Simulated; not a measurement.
# NiCuMn2V2O8, PBE: a self-consistent calculation at fixed positions

Program: an electronic-structure code (development build), plane waves with its own PAW datasets. The cell is a crystal's, with a point defect. It was generated, and needn't be a real material.

## Input

Lengths are in Å, energies in eV and positions fractional. Keys for the starting density, mixing and convergence are left out.

```yaml
crystal:
  lattice:
    - [2.718088, 4.421762, 0.108079]
    - [3.020717, -4.620617, -0.040467]
    - [-0.074891, -0.108117, -6.441348]
  atoms:
    - { symbol: Ni, position: [0.331331, 0.664049, 0.237995] }
    - { symbol: Cu, position: [0.703473, 0.315915, 0.749753] }
    - { symbol: Mn, position: [0.991903, 0.023559, 0.500541] }
    - { symbol: Mn, position: [0.997595, 0.001503, 0.015455] }
    - { symbol: V, position: [0.635938, 0.371311, 0.261] }
    - { symbol: V, position: [0.346507, 0.634082, 0.758527] }
    - { symbol: O, position: [0.745387, 0.784498, 0.739886] }
    - { symbol: O, position: [0.276234, 0.199815, 0.235849] }
    - { symbol: O, position: [0.780013, 0.743588, 0.240303] }
    - { symbol: O, position: [0.242134, 0.265089, 0.761392] }
    - { symbol: O, position: [0.231526, 0.789152, 0.544552] }
    - { symbol: O, position: [0.748754, 0.219599, 0.014102] }
    - { symbol: O, position: [0.731984, 0.221971, 0.463465] }
    - { symbol: O, position: [0.265701, 0.760093, 0.966551] }
kpoints:
  mp_grid: { grid: [4, 4, 3], shift: [0.0, 0.5, 0.0] }
magnetization:
  spin_polarized: false
scf:
  occupations: { method: fermi_dirac }
  lower_state_search: "off"
hamiltonian:
  pseudopotentials: { kind: paw }
  xc: pbe
basis:
  ecutwfc: 420
```

## Result

- Free energy: -30624.0907 eV per cell, -2187.4350 eV per atom (its zero depends on the PAW datasets)
- Energy extrapolated to zero smearing: -30623.7918 eV per cell
- Valence electrons: 141
- k-points at the start of the run: 24
- Spin: not polarised

Electrons near each atom are the smooth valence density's integral over a sphere (radii in Å: Ni 1.38, Cu 1.40, Mn 1.40, V 1.40, O 0.95). The spheres may overlap, only waves up to 11 Å⁻¹ are summed, and the values aren't ionic charges.

| Atom | Electrons |
|---|---|
| Ni 1 | 17.43 |
| Cu 2 | 18.80 |
| Mn 3 | 14.31 |
| Mn 4 | 14.47 |
| V 5 | 13.86 |
| V 6 | 13.80 |
| O 7 | 5.61 |
| O 8 | 5.74 |
| O 9 | 5.65 |
| O 10 | 5.62 |
| O 11 | 5.59 |
| O 12 | 5.61 |
| O 13 | 5.73 |
| O 14 | 5.74 |

Long-wave Fourier components of the smooth valence density, as its integral over the cell times exp(-iG·r), in electrons:

| h k l | d, Å | Re | Im |
|---|---|---|---|
| 0 0 1 | 6.437 | 2.12 | 0.79 |
| 0 1 0 | 4.993 | 1.80 | -3.41 |
| 1 0 0 | 4.692 | -0.49 | 2.45 |
| 1 -1 0 | 4.511 | 0.17 | 3.34 |
| 0 1 -1 | 3.951 | -10.9 | 2.96 |
| 0 1 1 | 3.940 | 8.58 | 2.52 |
| 1 0 -1 | 3.863 | 8.28 | -5.71 |
| 1 -1 -1 | 3.756 | -0.09 | 9.69 |
| 1 0 1 | 3.724 | -10.2 | -0.40 |
| 1 -1 1 | 3.636 | -0.04 | -4.94 |
| 0 0 2 | 3.219 | -26.2 | -2.87 |
| 1 1 0 | 2.864 | 62.7 | 0.19 |
| 1 -2 0 | 2.741 | 55.0 | -2.67 |
| 0 1 -2 | 2.709 | 38.2 | 2.20 |

This state isn't known to be the ground state.
